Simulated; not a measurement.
# Ag2O2S2La2, r2SCAN +U: a self-consistent calculation at fixed positions

Program: an electronic-structure code (development build), plane waves with its own PAW datasets. The cell is strained, with displaced atoms. It was generated, and needn't be a real material.

## Input

Lengths are in Å, energies in eV and positions fractional. Keys for the starting density, mixing and convergence are left out.

```yaml
crystal:
  lattice:
    - [4.095119, 0.016978, -0.006475]
    - [0.016978, 4.115984, 0.015388]
    - [-0.01445, 0.034344, 9.127295]
  atoms:
    - { symbol: Ag, position: [0.796004, 0.265113, 0.51072] }
    - { symbol: Ag, position: [0.204711, 0.735687, 0.502651] }
    - { symbol: O, position: [0.782436, 0.324264, 0.001743] }
    - { symbol: O, position: [0.287412, 0.742519, 0.012269] }
    - { symbol: S, position: [0.207626, 0.231541, 0.681887] }
    - { symbol: S, position: [0.749515, 0.747351, 0.308956] }
    - { symbol: La, position: [0.211961, 0.257097, 0.141719] }
    - { symbol: La, position: [0.737963, 0.771435, 0.870811] }
kpoints:
  mp_grid: { grid: [5, 5, 2], shift: [0.0, 0.0, 0.5] }
magnetization:
  spin_polarized: false
scf:
  occupations: { method: gaussian, width: 0.0288 }
  lower_state_search: "off"
hamiltonian:
  pseudopotentials: { kind: paw }
  xc: r2scan
  hubbard:
    projectors: all-electron-ortho-atomic
    sites: [{ species: La, l: f, u_eff: 5.38 }]
basis:
  ecutwfc: 500
```

## Result

- Free energy: -30696.4319 eV per cell, -3837.0540 eV per atom (its zero depends on the PAW datasets)
- Energy extrapolated to zero smearing: -30696.4319 eV per cell
- Valence electrons: 84
- k-points at the start of the run: 25
- Spin: not polarised

Electrons near each atom are the smooth valence density's integral over a sphere (radii in Å: Ag 1.40, O 0.95, S 1.32, La 1.40). The spheres may overlap, only waves up to 11 Å⁻¹ are summed, and the values aren't ionic charges.

| Atom | Electrons |
|---|---|
| Ag 1 | 18.21 |
| Ag 2 | 18.14 |
| O 3 | 5.79 |
| O 4 | 5.75 |
| S 5 | 5.45 |
| S 6 | 5.33 |
| La 7 | 8.22 |
| La 8 | 8.23 |

Eigenvalues of the Hubbard occupation matrices (for one spin):

- La 7 4f: 0.01 0.01 0.01 0.01 0.01 0.01 0.02
- La 8 4f: 0.01 0.01 0.01 0.01 0.01 0.01 0.02

Long-wave Fourier components of the smooth valence density, as its integral over the cell times exp(-iG·r), in electrons:

| h k l | d, Å | Re | Im |
|---|---|---|---|
| 0 0 1 | 9.127 | -16.0 | 0.36 |
| 0 0 2 | 4.564 | 34.4 | -3.81 |
| 0 1 0 | 4.116 | -4.49 | 0.59 |
| 1 0 0 | 4.095 | 10.4 | 0.30 |
| 0 1 1 | 3.763 | -0.08 | 2.07 |
| 0 1 -1 | 3.741 | 0.67 | -0.16 |
| 1 0 -1 | 3.741 | -5.70 | 0.61 |
| 1 0 1 | 3.732 | -10.7 | 0.66 |
| 0 1 2 | 3.068 | -17.6 | 1.76 |
| 1 0 -2 | 3.053 | 17.7 | 2.52 |
| 0 1 -2 | 3.045 | 7.75 | 0.23 |
| 1 0 2 | 3.043 | -4.70 | -1.95 |
| 0 0 3 | 3.042 | -17.9 | 3.27 |
| 1 1 0 | 2.915 | 18.7 | -5.26 |

This state isn't known to be the ground state.
